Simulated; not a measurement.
# In2Co3S6Si2, a composed functional: a self-consistent calculation at fixed positions

Program: an electronic-structure code (development build), plane waves with its own PAW datasets. The cell is a stack of two films. It was generated, and needn't be a real material.

## Input

Lengths are in Å, energies in eV and positions fractional. Keys for the starting density, mixing and convergence are left out.

```yaml
crystal:
  lattice:
    - [5.551625, -0.072958, -0.016579]
    - [-2.708666, -5.058943, 0.033878]
    - [-0.032297, -0.054162, 10.781658]
  atoms:
    - { symbol: In, position: [0.118701, 0.331354, 0.26531] }
    - { symbol: Co, position: [0.828298, 0.18574, 0.069396] }
    - { symbol: Co, position: [0.317402, 0.681034, 0.064148] }
    - { symbol: Co, position: [0.303741, 0.193889, 0.06252] }
    - { symbol: S, position: [0.517534, 0.031617, 0.197379] }
    - { symbol: S, position: [0.841429, 0.739159, 0.330646] }
    - { symbol: In, position: [0.828332, 0.678267, 0.069428] }
    - { symbol: Si, position: [0.201551, 0.882986, 0.693034] }
    - { symbol: Si, position: [0.70558, 0.88776, 0.689907] }
    - { symbol: S, position: [0.080785, 0.17256, 0.663223] }
    - { symbol: S, position: [0.823821, 0.598758, 0.757072] }
    - { symbol: S, position: [0.533382, 0.950526, 0.868568] }
    - { symbol: S, position: [0.455587, 0.840417, 0.52721] }
kpoints:
  mp_grid: { grid: [4, 4, 2], shift: [0.0, 0.5, 0.0] }
magnetization:
  spin_polarized: false
scf:
  occupations: { method: fermi_dirac }
  lower_state_search: "off"
hamiltonian:
  pseudopotentials: { kind: paw }
  xc: { exchange: r2scan, correlation: pbe }
basis:
  ecutwfc: 500
```

## Result

- Free energy: -33327.0406 eV per cell, -2563.6185 eV per atom (its zero depends on the PAW datasets)
- Energy extrapolated to zero smearing: -33326.8868 eV per cell
- Valence electrons: 121
- k-points at the start of the run: 16
- Spin: not polarised

Electrons near each atom are the smooth valence density's integral over a sphere (radii in Å: In 1.40, Co 1.39, S 1.32, Si 1.40). The spheres may overlap, only waves up to 11 Å⁻¹ are summed, and the values aren't ionic charges.

| Atom | Electrons |
|---|---|
| In 1 | 11.23 |
| Co 2 | 16.73 |
| Co 3 | 16.40 |
| Co 4 | 16.35 |
| S 5 | 5.47 |
| S 6 | 5.06 |
| In 7 | 11.31 |
| Si 8 | 3.72 |
| Si 9 | 4.13 |
| S 10 | 5.70 |
| S 11 | 5.56 |
| S 12 | 5.33 |
| S 13 | 5.30 |

Long-wave Fourier components of the smooth valence density, as its integral over the cell times exp(-iG·r), in electrons:

| h k l | d, Å | Re | Im |
|---|---|---|---|
| 0 0 1 | 10.781 | 47.6 | -25.4 |
| 0 0 2 | 5.391 | 15.0 | -42.7 |
| 0 1 0 | 5.094 | 8.04 | -3.29 |
| 1 0 0 | 4.929 | 3.83 | -6.63 |
| 1 -1 0 | 4.821 | -2.66 | 15.0 |
| 0 1 1 | 4.624 | -10.7 | -2.12 |
| 0 1 -1 | 4.588 | 11.4 | -13.5 |
| 1 0 -1 | 4.483 | 3.72 | 0.90 |
| 1 0 1 | 4.481 | -10.2 | -8.23 |
| 1 -1 -1 | 4.418 | -15.0 | 2.39 |
| 1 -1 1 | 4.384 | 3.47 | 2.37 |
| 0 1 2 | 3.721 | -3.83 | -0.94 |
| 0 1 -2 | 3.684 | 11.1 | 7.14 |
| 1 0 -2 | 3.639 | -3.73 | -3.53 |

This state isn't known to be the ground state.
